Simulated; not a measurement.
# CrI6Cs2Na, PBE: a self-consistent calculation at fixed positions

Program: an electronic-structure code (development build), plane waves with its own PAW datasets. The cell is a known structure type with other elements put in, at an estimated volume. It was generated, and needn't be a real material.

## Input

Lengths are in Å, energies in eV and positions fractional. Keys for the starting density, mixing and convergence are left out.

```yaml
crystal:
  lattice:
    - [0.0, 5.450466, 5.450466]
    - [5.450466, 0.0, 5.450466]
    - [5.450466, 5.450466, 0.0]
  atoms:
    - { symbol: Cr, position: [0.0, 0.0, 0.0] }
    - { symbol: I, position: [0.7707, 0.2293, 0.2293] }
    - { symbol: I, position: [0.2293, 0.7707, 0.2293] }
    - { symbol: I, position: [0.2293, 0.7707, 0.7707] }
    - { symbol: I, position: [0.7707, 0.2293, 0.7707] }
    - { symbol: I, position: [0.2293, 0.2293, 0.7707] }
    - { symbol: I, position: [0.7707, 0.7707, 0.2293] }
    - { symbol: Cs, position: [0.25, 0.25, 0.25] }
    - { symbol: Cs, position: [0.75, 0.75, 0.75] }
    - { symbol: Na, position: [0.5, 0.5, 0.5] }
kpoints:
  mp_grid: { grid: [3, 3, 3], shift: [0.0, 0.0, 0.0] }
magnetization:
  spin_polarized: false
scf:
  occupations: { method: fermi_dirac, width: 0.0229 }
  lower_state_search: "off"
hamiltonian:
  pseudopotentials: { kind: paw }
  xc: pbe
basis:
  ecutwfc: 420
```

## Result

- Free energy: -61289.5377 eV per cell, -6128.9538 eV per atom (its zero depends on the PAW datasets)
- Energy extrapolated to zero smearing: -61289.5277 eV per cell
- Valence electrons: 143
- k-points at the start of the run: 4
- Spin: not polarised

Electrons near each atom are the smooth valence density's integral over a sphere (radii in Å: Cr 1.40, I 1.40, Cs 1.40, Na 1.40). The spheres may overlap, only waves up to 11 Å⁻¹ are summed, and the values aren't ionic charges.

| Atom | Electrons |
|---|---|
| Cr 1 | 13.89 |
| I 2 | 15.22 |
| I 3 | 15.22 |
| I 4 | 15.22 |
| I 5 | 15.22 |
| I 6 | 15.22 |
| I 7 | 15.22 |
| Cs 8 | 6.70 |
| Cs 9 | 6.70 |
| Na 10 | 8.35 |

Long-wave Fourier components of the smooth valence density, as its integral over the cell times exp(-iG·r), in electrons:

| h k l | d, Å | Re | Im |
|---|---|---|---|
| 0 0 1 | 6.294 | 16.0 | 0.00 |
| 0 1 0 | 6.294 | 16.0 | 0.00 |
| 1 0 0 | 6.294 | 16.0 | 0.00 |
| 1 1 1 | 6.294 | 16.0 | 0.00 |
| 0 1 1 | 5.450 | 37.1 | 0.00 |
| 1 0 1 | 5.450 | 37.1 | 0.00 |
| 1 1 0 | 5.450 | 37.1 | 0.00 |
| 0 1 -1 | 3.854 | 4.07 | 0.00 |
| 1 0 -1 | 3.854 | 4.07 | 0.00 |
| 1 1 2 | 3.854 | 4.07 | 0.00 |
| 1 2 1 | 3.854 | 4.07 | 0.00 |
| 1 -1 0 | 3.854 | 4.07 | 0.00 |
| 2 1 1 | 3.854 | 4.07 | 0.00 |
| 0 1 2 | 3.287 | 0.48 | 0.00 |

This state isn't known to be the ground state.
